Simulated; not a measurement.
# Ag4Ba2, r2SCAN0: a self-consistent calculation at fixed positions

Program: an electronic-structure code (development build), plane waves with its own PAW datasets. The cell is strained, with displaced atoms. It was generated, and needn't be a real material.

## Input

Lengths are in Å, energies in eV and positions fractional. Keys for the starting density, mixing and convergence are left out.

```yaml
crystal:
  lattice:
    - [-2.340674, 3.991462, 4.098677]
    - [4.664514, -0.065625, 0.052723]
    - [2.233951, 4.004414, -4.173629]
  atoms:
    - { symbol: Ag, position: [0.901432, 0.323669, 0.269246] }
    - { symbol: Ag, position: [0.255719, 0.294915, 0.653834] }
    - { symbol: Ag, position: [0.132447, 0.693355, 0.799816] }
    - { symbol: Ag, position: [0.790659, 0.694391, 0.400397] }
    - { symbol: Ba, position: [0.325829, 0.081335, 0.171837] }
    - { symbol: Ba, position: [0.704991, 0.946725, 0.790493] }
kpoints:
  mp_grid: { grid: [2, 3, 2], shift: [0, 0, 0] }
magnetization:
  spin_polarized: false
scf:
  occupations: { method: cold, width: 0.0468 }
hamiltonian:
  pseudopotentials: { kind: paw }
  xc: r2scan0
basis:
  ecutwfc: 500
```

## Result

The hybrid ran on the mesh above. Its free energy and density were then corrected to a 3×5×3 mesh, by adding the change that an r2SCAN run showed between the two meshes.

- Free energy: -42342.9868 eV per cell, -7057.1645 eV per atom (its zero depends on the PAW datasets)
- Valence electrons: 96
- k-points at the start of the run: 8
- Spin: not polarised

Electrons near each atom are the smooth valence density's integral over a sphere (radii in Å: Ag 1.40, Ba 1.40). The spheres may overlap, only waves up to 11 Å⁻¹ are summed, and the values aren't ionic charges.

| Atom | Electrons |
|---|---|
| Ag 1 | 18.25 |
| Ag 2 | 18.25 |
| Ag 3 | 18.26 |
| Ag 4 | 18.24 |
| Ba 5 | 7.39 |
| Ba 6 | 7.39 |

Long-wave Fourier components of the smooth valence density, as the integral over the cell of the density times exp(-iG·r), in electrons:

| h k l | d, Å | Re | Im |
|---|---|---|---|
| 0 0 1 | 5.818 | -15.0 | 3.94 |
| 1 0 0 | 5.713 | 23.5 | -2.70 |
| 1 0 -1 | 4.161 | -34.1 | -4.27 |
| 0 1 0 | 4.106 | -11.8 | -0.53 |
| 1 -1 0 | 4.076 | 0.17 | -3.47 |
| 1 -1 -1 | 4.030 | -15.6 | -3.63 |
| 1 0 1 | 3.996 | 28.7 | -13.2 |
| 0 1 1 | 3.981 | -1.34 | 3.93 |
| 0 1 -1 | 2.954 | 14.8 | 0.25 |
| 1 -1 1 | 2.912 | -19.6 | 5.11 |
| 0 0 2 | 2.909 | -27.2 | 9.32 |
| 1 1 0 | 2.890 | -20.8 | 2.30 |
| 2 -1 -1 | 2.871 | -22.7 | 4.82 |
| 1 -1 -2 | 2.863 | 11.7 | 4.68 |

This state isn't known to be the ground state.
